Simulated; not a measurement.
# Na2W2O6F, PBE: a self-consistent calculation at fixed positions

Program: an electronic-structure code (development build), plane waves with its own PAW datasets. The cell is a crystal's, with a point defect. It was generated, and needn't be a real material.

## Input

Lengths are in Å, energies in eV and positions fractional. Keys for the starting density, mixing and convergence are left out.

```yaml
crystal:
  lattice:
    - [4.137288, 0.038407, -4.149232]
    - [-0.014796, 4.066357, -0.053203]
    - [4.052536, -0.067998, 4.064481]
  atoms:
    - { symbol: Na, position: [0.977069, 0.000922, 0.996289] }
    - { symbol: Na, position: [0.50039, 0.990032, 0.522069] }
    - { symbol: W, position: [0.0166, 0.526105, 0.519941] }
    - { symbol: W, position: [0.522998, 0.489605, 0.003497] }
    - { symbol: O, position: [0.244984, 0.518369, 0.257215] }
    - { symbol: O, position: [0.746857, 0.536121, 0.759876] }
    - { symbol: O, position: [0.236466, 0.484321, 0.744476] }
    - { symbol: O, position: [0.749928, 0.50921, 0.237746] }
    - { symbol: O, position: [0.998843, 0.001177, 0.508217] }
    - { symbol: O, position: [0.51184, 0.021457, 0.001446] }
    - { symbol: F, position: [0.625088, 0.015702, 0.868398] }
kpoints:
  mp_grid: { grid: [3, 5, 3], shift: [0.0, 0.5, 0.0] }
magnetization:
  spin_polarized: false
scf:
  occupations: { method: fermi_dirac }
  lower_state_search: "off"
hamiltonian:
  pseudopotentials: { kind: paw }
  xc: pbe
basis:
  ecutwfc: 420
```

## Result

- Free energy: -27943.9818 eV per cell, -2540.3620 eV per atom (its zero depends on the PAW datasets)
- Energy extrapolated to zero smearing: -27943.8762 eV per cell
- Valence electrons: 89
- k-points at the start of the run: 23
- Spin: not polarised

Electrons near each atom are the smooth valence density's integral over a sphere (radii in Å: Na 1.40, W 1.40, O 0.95, F 0.96). The spheres may overlap, only waves up to 11 Å⁻¹ are summed, and the values aren't ionic charges.

| Atom | Electrons |
|---|---|
| Na 1 | 8.24 |
| Na 2 | 8.26 |
| W 3 | 12.88 |
| W 4 | 13.13 |
| O 5 | 5.63 |
| O 6 | 5.76 |
| O 7 | 5.74 |
| O 8 | 5.70 |
| O 9 | 5.70 |
| O 10 | 7.43 |
| F 11 | 8.09 |

Long-wave Fourier components of the smooth valence density, as its integral over the cell times exp(-iG·r), in electrons:

| h k l | d, Å | Re | Im |
|---|---|---|---|
| 1 0 0 | 5.859 | -3.85 | 6.62 |
| 0 0 1 | 5.738 | 4.69 | 7.32 |
| 1 0 -1 | 4.105 | -14.1 | 9.67 |
| 1 0 1 | 4.094 | -20.1 | 5.66 |
| 0 1 0 | 4.065 | -8.56 | 1.61 |
| 1 1 0 | 3.361 | -4.55 | 7.25 |
| 0 1 -1 | 3.355 | 2.60 | -7.83 |
| 1 -1 0 | 3.320 | -3.34 | 2.67 |
| 0 1 1 | 3.281 | 3.35 | 1.46 |
| 2 0 0 | 2.929 | 17.4 | -8.59 |
| 1 1 -1 | 2.927 | 19.0 | 7.17 |
| 1 -1 1 | 2.896 | 12.7 | -2.53 |
| 1 1 1 | 2.874 | 12.4 | -4.14 |
| 0 0 2 | 2.869 | 17.0 | 0.93 |

This state isn't known to be the ground state.
